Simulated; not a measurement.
# Gd2Fe4, PBE: a self-consistent calculation at fixed positions

Program: an electronic-structure code (development build), plane waves with its own PAW datasets. The cell is a slab in vacuum. It was generated, and needn't be a real material.

## Input

Lengths are in Å, energies in eV and positions fractional. Keys for the starting density, mixing and convergence are left out.

```yaml
crystal:
  lattice:
    - [5.475521, 0.0, 0.0]
    - [-0.021037, 7.755974, 0.0]
    - [0.0, 0.0, 15.562425]
  atoms:
    - { symbol: Gd, position: [0.120524, 0.120644, 0.04634] }
    - { symbol: Gd, position: [0.624048, 0.37862, 0.041078] }
    - { symbol: Fe, position: [0.37551, 0.747513, 0.044734] }
    - { symbol: Fe, position: [0.125386, 0.502772, 0.133129] }
    - { symbol: Fe, position: [0.870639, 0.751777, 0.044275] }
    - { symbol: Fe, position: [0.622983, 0.996913, 0.134293] }
kpoints:
  mp_grid: { grid: [4, 3, 1], shift: [0.5, 0.0, 0.0] }
magnetization:
  spin_polarized: false
scf:
  occupations: { method: fermi_dirac, width: 0.0723 }
  lower_state_search: "off"
hamiltonian:
  pseudopotentials: { kind: paw }
  xc: pbe
basis:
  ecutwfc: 420
```

## Result

- Free energy: -36557.6955 eV per cell, -6092.9493 eV per atom (its zero depends on the PAW datasets)
- Energy extrapolated to zero smearing: -36556.9509 eV per cell
- Valence electrons: 100
- k-points at the start of the run: 6
- Spin: not polarised

Electrons near each atom are the smooth valence density's integral over a sphere (radii in Å: Gd 1.40, Fe 1.40). The spheres may overlap, only waves up to 11 Å⁻¹ are summed, and the values aren't ionic charges.

| Atom | Electrons |
|---|---|
| Gd 1 | 15.80 |
| Gd 2 | 15.80 |
| Fe 3 | 15.12 |
| Fe 4 | 15.07 |
| Fe 5 | 15.12 |
| Fe 6 | 15.08 |

Long-wave Fourier components of the smooth valence density, as the integral over the cell of the density times exp(-iG·r), in electrons:

| h k l | d, Å | Re | Im |
|---|---|---|---|
| 0 0 1 | 15.562 | 85.1 | -41.8 |
| 0 0 2 | 7.781 | 50.2 | -63.3 |
| 0 1 0 | 7.756 | -0.02 | 8.70 |
| 0 1 1 | 6.942 | 2.41 | 7.78 |
| 0 1 -1 | 6.942 | -2.81 | 8.63 |
| 0 1 2 | 5.493 | 4.23 | 6.27 |
| 0 1 -2 | 5.493 | -5.42 | 7.40 |
| 1 0 0 | 5.476 | -0.24 | 0.39 |
| 0 0 3 | 5.188 | 15.7 | -59.4 |
| 1 0 1 | 5.165 | -0.47 | 0.35 |
| 1 0 -1 | 5.165 | 0.04 | 0.57 |
| 1 -1 0 | 4.479 | -4.76 | 6.12 |
| 1 0 2 | 4.478 | -0.69 | 0.34 |
| 1 0 -2 | 4.478 | 0.23 | 0.98 |

This state isn't known to be the ground state. Spin polarisation was switched off, and a magnetic state may lie much lower.
